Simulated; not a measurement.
# Co2P2Tm, r2SCAN: a self-consistent calculation at fixed positions

Program: an electronic-structure code (development build), plane waves with its own PAW datasets. The cell is a known structure type with other elements put in, at an estimated volume. It was generated, and needn't be a real material.

## Input

Lengths are in Å, energies in eV and positions fractional. Keys for the starting density, mixing and convergence are left out.

```yaml
crystal:
  lattice:
    - [0.0, 3.870766, 0.0]
    - [3.870766, 0.0, 0.0]
    - [1.935383, 1.935383, -4.713161]
  atoms:
    - { symbol: Co, position: [0.75, 0.25, 0.5] }
    - { symbol: Co, position: [0.25, 0.75, 0.5] }
    - { symbol: P, position: [0.375, 0.375, 0.25] }
    - { symbol: P, position: [0.625, 0.625, 0.75] }
    - { symbol: Tm, position: [0.0, 0.0, 0.0] }
kpoints:
  mp_grid: { grid: [5, 5, 4], shift: [0.0, 0.0, 0.0] }
magnetization:
  spin_polarized: false
scf:
  occupations: { method: fermi_dirac }
  lower_state_search: standard
hamiltonian:
  pseudopotentials: { kind: paw }
  xc: r2scan
basis:
  ecutwfc: 500
```

## Result

- Free energy: -24708.0640 eV per cell, -4941.6128 eV per atom (its zero depends on the PAW datasets)
- Energy extrapolated to zero smearing: -24707.8654 eV per cell
- Valence electrons: 67
- k-points at the start of the run: 33
- Spin: not polarised

Electrons near each atom are the smooth valence density's integral over a sphere (radii in Å: Co 1.39, P 1.39, Tm 1.40). The spheres may overlap, only waves up to 11 Å⁻¹ are summed, and the values aren't ionic charges.

| Atom | Electrons |
|---|---|
| Co 1 | 17.25 |
| Co 2 | 17.25 |
| P 3 | 5.04 |
| P 4 | 5.04 |
| Tm 5 | 21.02 |

Long-wave Fourier components of the smooth valence density, as its integral over the cell times exp(-iG·r), in electrons:

| h k l | d, Å | Re | Im |
|---|---|---|---|
| 0 0 1 | 4.713 | -10.6 | 0.00 |
| 0 1 0 | 3.581 | 13.9 | 0.00 |
| 0 1 1 | 3.581 | 13.9 | 0.00 |
| 1 0 0 | 3.581 | 13.9 | 0.00 |
| 1 0 1 | 3.581 | 13.9 | 0.00 |
| 1 1 1 | 2.737 | -6.40 | 0.00 |
| 1 -1 0 | 2.737 | -6.40 | 0.00 |
| 0 1 2 | 2.439 | 15.2 | 0.00 |
| 0 1 -1 | 2.439 | 15.2 | 0.00 |
| 1 0 2 | 2.439 | 15.2 | 0.00 |
| 1 0 -1 | 2.439 | 15.2 | 0.00 |
| 1 1 0 | 2.367 | 35.3 | 0.00 |
| 1 1 2 | 2.367 | 35.3 | 0.00 |
| 1 -1 1 | 2.367 | 35.3 | 0.00 |

This state isn't known to be the ground state.
